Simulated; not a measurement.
# NBiCa3, r2SCAN: a self-consistent calculation at fixed positions

Program: an electronic-structure code (development build), plane waves with its own PAW datasets. The cell is a known structure type with other elements put in, at an estimated volume, with no exact symmetry. It was generated, and needn't be a real material.

## Input

Lengths are in Å, energies in eV and positions fractional. Keys for the starting density, mixing and convergence are left out.

```yaml
crystal:
  lattice:
    - [4.90413674, 0.07180689, 0.11111264]
    - [0.07180689, 4.95887152, -0.05383396]
    - [0.11111264, -0.05383396, 5.12694169]
  atoms:
    - { symbol: "N", position: [0.544133, 0.528054, 0.473002] }
    - { symbol: Bi, position: [0.946843, 0.991265, 0.040565] }
    - { symbol: Ca, position: [0.051372, 0.515155, 0.500376] }
    - { symbol: Ca, position: [0.425605, 0.01826, 0.490768] }
    - { symbol: Ca, position: [0.501308, 0.494326, 0.964103] }
kpoints:
  mp_grid: { grid: [4, 4, 4], shift: [0.0, 0.5, 0.0] }
magnetization:
  spin_polarized: false
scf:
  occupations: { method: fermi_dirac }
  lower_state_search: "off"
hamiltonian:
  pseudopotentials: { kind: paw }
  xc: r2scan
basis:
  ecutwfc: 500
```

## Result

- Free energy: -18265.7026 eV per cell, -3653.1405 eV per atom (its zero depends on the PAW datasets)
- Energy extrapolated to zero smearing: -18265.7023 eV per cell
- Valence electrons: 50
- k-points at the start of the run: 32
- Spin: not polarised

Electrons near each atom are the smooth valence density's integral over a sphere (radii in Å: N 1.02, Bi 1.40, Ca 1.40). The spheres may overlap, only waves up to 11 Å⁻¹ are summed, and the values aren't ionic charges.

| Atom | Electrons |
|---|---|
| N 1 | 4.70 |
| Bi 2 | 12.99 |
| Ca 3 | 8.50 |
| Ca 4 | 8.47 |
| Ca 5 | 8.43 |

Long-wave Fourier components of the smooth valence density, as the integral over the cell of the density times exp(-iG·r), in electrons:

| h k l | d, Å | Re | Im |
|---|---|---|---|
| 0 0 1 | 5.122 | -1.05 | -2.51 |
| 0 1 0 | 4.956 | -0.57 | 1.06 |
| 1 0 0 | 4.899 | -0.65 | -0.69 |
| 1 0 1 | 3.622 | 6.87 | 4.20 |
| 0 1 -1 | 3.602 | 6.77 | 3.21 |
| 1 1 0 | 3.537 | 6.97 | 2.30 |
| 0 1 1 | 3.523 | 7.10 | -3.78 |
| 1 0 -1 | 3.464 | 5.03 | 9.25 |
| 1 -1 0 | 3.433 | 7.69 | -0.18 |
| 1 1 1 | 2.933 | 19.7 | 3.33 |
| 1 -1 1 | 2.916 | 19.3 | 2.96 |
| 1 1 -1 | 2.889 | 18.7 | 4.83 |
| 1 -1 -1 | 2.792 | 17.8 | 4.60 |
| 0 0 2 | 2.561 | 22.5 | 0.49 |

This state isn't known to be the ground state.
